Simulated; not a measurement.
# Ni2S2Hf2, a composed functional: a self-consistent calculation at fixed positions

Program: an electronic-structure code (development build), plane waves with its own PAW datasets. The cell is a known structure type with other elements put in, then strained and with its atoms displaced. It was generated, and needn't be a real material.

## Input

Lengths are in Å, energies in eV and positions fractional. Keys for the starting density, mixing and convergence are left out.

```yaml
crystal:
  lattice:
    - [3.458559, 0.004195, 0.007419]
    - [0.004195, 3.436522, 0.021894]
    - [0.016862, 0.049758, 7.802702]
  atoms:
    - { symbol: Ni, position: [0.015453, 0.973275, 0.995961], spin: 2.0 }
    - { symbol: Ni, position: [0.497721, 0.507553, 0.012329], spin: 2.0 }
    - { symbol: S, position: [0.012906, 0.526398, 0.628699] }
    - { symbol: S, position: [0.526603, 0.985105, 0.384814] }
    - { symbol: Hf, position: [0.935014, 0.514344, 0.260384] }
    - { symbol: Hf, position: [0.555817, 0.983566, 0.781252] }
kpoints:
  mp_grid: { grid: [3, 3, 1], shift: [0, 0, 0] }
magnetization:
  spin_polarized: true
scf:
  occupations: { method: methfessel_paxton, width: 0.0415 }
hamiltonian:
  pseudopotentials: { kind: paw }
  xc:
    exchange: pbe
    correlation: pbe
    exx: { coeff: 0.169, omega: 0.217 }
basis:
  ecutwfc: 420
```

## Result

The hybrid ran on the mesh above. Its free energy and density were then corrected to a 5×5×3 mesh, by adding the change that a PBE run showed between the two meshes.

- Free energy: -44928.6429 eV per cell, -7488.1071 eV per atom (its zero depends on the PAW datasets)
- Valence electrons: 100
- k-points at the start of the run: 5
- Spin: collinear, with every site's spin moment under 0.01 μB

Electrons near each atom are the smooth valence density's integral over a sphere (radii in Å: Ni 1.38, S 1.32, Hf 1.40). The spheres may overlap, only waves up to 11 Å⁻¹ are summed, and the values aren't ionic charges.

| Atom | Electrons |
|---|---|
| Ni 1 | 18.19 |
| Ni 2 | 18.15 |
| S 3 | 5.45 |
| S 4 | 5.56 |
| Hf 5 | 24.16 |
| Hf 6 | 24.21 |

Long-wave Fourier components of the smooth valence density, as its integral over the cell times exp(-iG·r), in electrons:

| h k l | d, Å | Re | Im |
|---|---|---|---|
| 0 0 1 | 7.802 | 29.9 | -0.97 |
| 0 0 2 | 3.901 | -7.88 | 8.69 |
| 1 0 0 | 3.458 | -0.44 | 12.8 |
| 0 1 0 | 3.436 | -0.17 | 7.64 |
| 1 0 1 | 3.167 | -2.65 | -28.5 |
| 0 1 1 | 3.160 | 3.95 | 35.5 |
| 1 0 -1 | 3.157 | -5.85 | 26.5 |
| 0 1 -1 | 3.130 | 4.68 | -29.9 |
| 0 0 3 | 2.601 | 22.0 | 0.10 |
| 0 1 2 | 2.595 | 0.70 | 10.3 |
| 1 0 2 | 2.594 | -4.28 | -17.6 |
| 1 0 -2 | 2.582 | 2.42 | -7.40 |
| 0 1 -2 | 2.562 | 2.03 | -10.5 |
| 1 1 0 | 2.441 | -7.64 | -0.02 |

This state isn't known to be the ground state.
